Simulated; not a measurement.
# Fe2Ge2Pr, PBE: a self-consistent calculation at fixed positions

Program: an electronic-structure code (development build), plane waves with its own PAW datasets. The cell matches entry 1541198 of the Crystallography Open Database, at 1.032 times its volume per atom.

## Input

Lengths are in Å, energies in eV and positions fractional. Keys for the starting density, mixing and convergence are left out.

```yaml
crystal:
  lattice:
    - [0.0, 4.111384, 0.0]
    - [4.111384, 0.0, 0.0]
    - [2.055692, 2.055692, -5.292056]
  atoms:
    - { symbol: Fe, position: [0.75, 0.25, 0.5] }
    - { symbol: Fe, position: [0.25, 0.75, 0.5] }
    - { symbol: Ge, position: [0.372, 0.372, 0.256] }
    - { symbol: Ge, position: [0.628, 0.628, 0.744] }
    - { symbol: Pr, position: [0.0, 0.0, 0.0] }
kpoints:
  mp_grid: { grid: [5, 5, 4], shift: [0.0, 0.0, 0.5] }
magnetization:
  spin_polarized: false
scf:
  occupations: { method: fermi_dirac }
  lower_state_search: "off"
hamiltonian:
  pseudopotentials: { kind: paw }
  xc: pbe
basis:
  ecutwfc: 420
```

## Result

- Free energy: -24487.0250 eV per cell, -4897.4050 eV per atom (its zero depends on the PAW datasets)
- Energy extrapolated to zero smearing: -24486.7562 eV per cell
- Valence electrons: 73
- k-points at the start of the run: 30
- Spin: not polarised

Electrons near each atom are the smooth valence density's integral over a sphere (radii in Å: Fe 1.40, Ge 1.40, Pr 1.40). The spheres may overlap, only waves up to 11 Å⁻¹ are summed, and the values aren't ionic charges.

| Atom | Electrons |
|---|---|
| Fe 1 | 15.72 |
| Fe 2 | 15.72 |
| Ge 3 | 13.21 |
| Ge 4 | 13.21 |
| Pr 5 | 10.44 |

Long-wave Fourier components of the smooth valence density, as its integral over the cell times exp(-iG·r), in electrons:

| h k l | d, Å | Re | Im |
|---|---|---|---|
| 0 0 1 | 5.292 | -19.9 | 0.00 |
| 0 1 0 | 3.832 | -7.69 | 0.00 |
| 0 1 1 | 3.832 | -7.69 | 0.00 |
| 1 0 0 | 3.832 | -7.69 | 0.00 |
| 1 0 1 | 3.832 | -7.69 | 0.00 |
| 1 1 1 | 2.907 | 1.79 | 0.00 |
| 1 -1 0 | 2.907 | 1.79 | 0.00 |
| 0 1 2 | 2.677 | 18.1 | 0.00 |
| 0 1 -1 | 2.677 | 18.1 | 0.00 |
| 1 0 2 | 2.677 | 18.1 | 0.00 |
| 1 0 -1 | 2.677 | 18.1 | 0.00 |
| 0 0 2 | 2.646 | 7.63 | 0.00 |
| 1 1 0 | 2.548 | 24.1 | 0.00 |
| 1 1 2 | 2.548 | 24.1 | 0.00 |

This state isn't known to be the ground state.
